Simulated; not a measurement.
# EuNa4Sb3, r2SCAN: a self-consistent calculation at fixed positions

Program: an electronic-structure code (development build), plane waves with its own PAW datasets. The cell is a known structure type with other elements put in, at an estimated volume. It was generated, and needn't be a real material.

## Input

Lengths are in Å, energies in eV and positions fractional. Keys for the starting density, mixing and convergence are left out.

```yaml
crystal:
  lattice:
    - [4.574152, 0.0, 0.0]
    - [0.0, 4.574152, 0.0]
    - [0.0, 0.0, 8.386077]
  atoms:
    - { symbol: Eu, position: [0.0, 0.0, 0.5] }
    - { symbol: Na, position: [0.5, 0.0, 0.17411] }
    - { symbol: Na, position: [0.0, 0.5, 0.17411] }
    - { symbol: Na, position: [0.5, 0.0, 0.82589] }
    - { symbol: Na, position: [0.0, 0.5, 0.82589] }
    - { symbol: Sb, position: [0.0, 0.0, 0.0] }
    - { symbol: Sb, position: [0.5, 0.5, 0.3508] }
    - { symbol: Sb, position: [0.5, 0.5, 0.6492] }
kpoints:
  mp_grid: { grid: [4, 4, 2], shift: [0.5, 0.5, 0.5] }
magnetization:
  spin_polarized: false
scf:
  occupations: { method: fermi_dirac, width: 0.0203 }
  lower_state_search: standard
hamiltonian:
  pseudopotentials: { kind: paw }
  xc: r2scan
basis:
  ecutwfc: 500
```

## Result

- Free energy: -34225.4677 eV per cell, -4278.1835 eV per atom (its zero depends on the PAW datasets)
- Energy extrapolated to zero smearing: -34225.4668 eV per cell
- Valence electrons: 98
- k-points at the start of the run: 16 (the crystal's symmetry wasn't imposed)
- Spin: not polarised

Electrons near each atom are the smooth valence density's integral over a sphere (radii in Å: Eu 1.40, Na 1.40, Sb 1.40). The spheres may overlap, only waves up to 11 Å⁻¹ are summed, and the values aren't ionic charges.

| Atom | Electrons |
|---|---|
| Eu 1 | 14.66 |
| Na 2 | 8.67 |
| Na 3 | 8.67 |
| Na 4 | 8.67 |
| Na 5 | 8.67 |
| Sb 6 | 13.49 |
| Sb 7 | 13.46 |
| Sb 8 | 13.46 |

Long-wave Fourier components of the smooth valence density, as its integral over the cell times exp(-iG·r), in electrons:

| h k l | d, Å | Re | Im |
|---|---|---|---|
| 0 0 1 | 8.386 | -2.17 | 0.00 |
| 0 1 0 | 4.574 | 1.21 | 0.00 |
| 1 0 0 | 4.574 | 1.21 | 0.00 |
| 0 0 2 | 4.193 | -0.61 | 0.00 |
| 0 1 1 | 4.016 | 12.2 | 0.00 |
| 0 1 -1 | 4.016 | 12.2 | 0.00 |
| 1 0 1 | 4.016 | 12.2 | 0.00 |
| 1 0 -1 | 4.016 | 12.2 | 0.00 |
| 1 1 0 | 3.234 | 11.2 | 0.00 |
| 1 -1 0 | 3.234 | 11.2 | 0.00 |
| 0 1 2 | 3.091 | 24.6 | 0.00 |
| 0 1 -2 | 3.091 | 24.6 | 0.00 |
| 1 0 2 | 3.091 | 24.6 | 0.00 |
| 1 0 -2 | 3.091 | 24.6 | 0.00 |

This state isn't known to be the ground state.
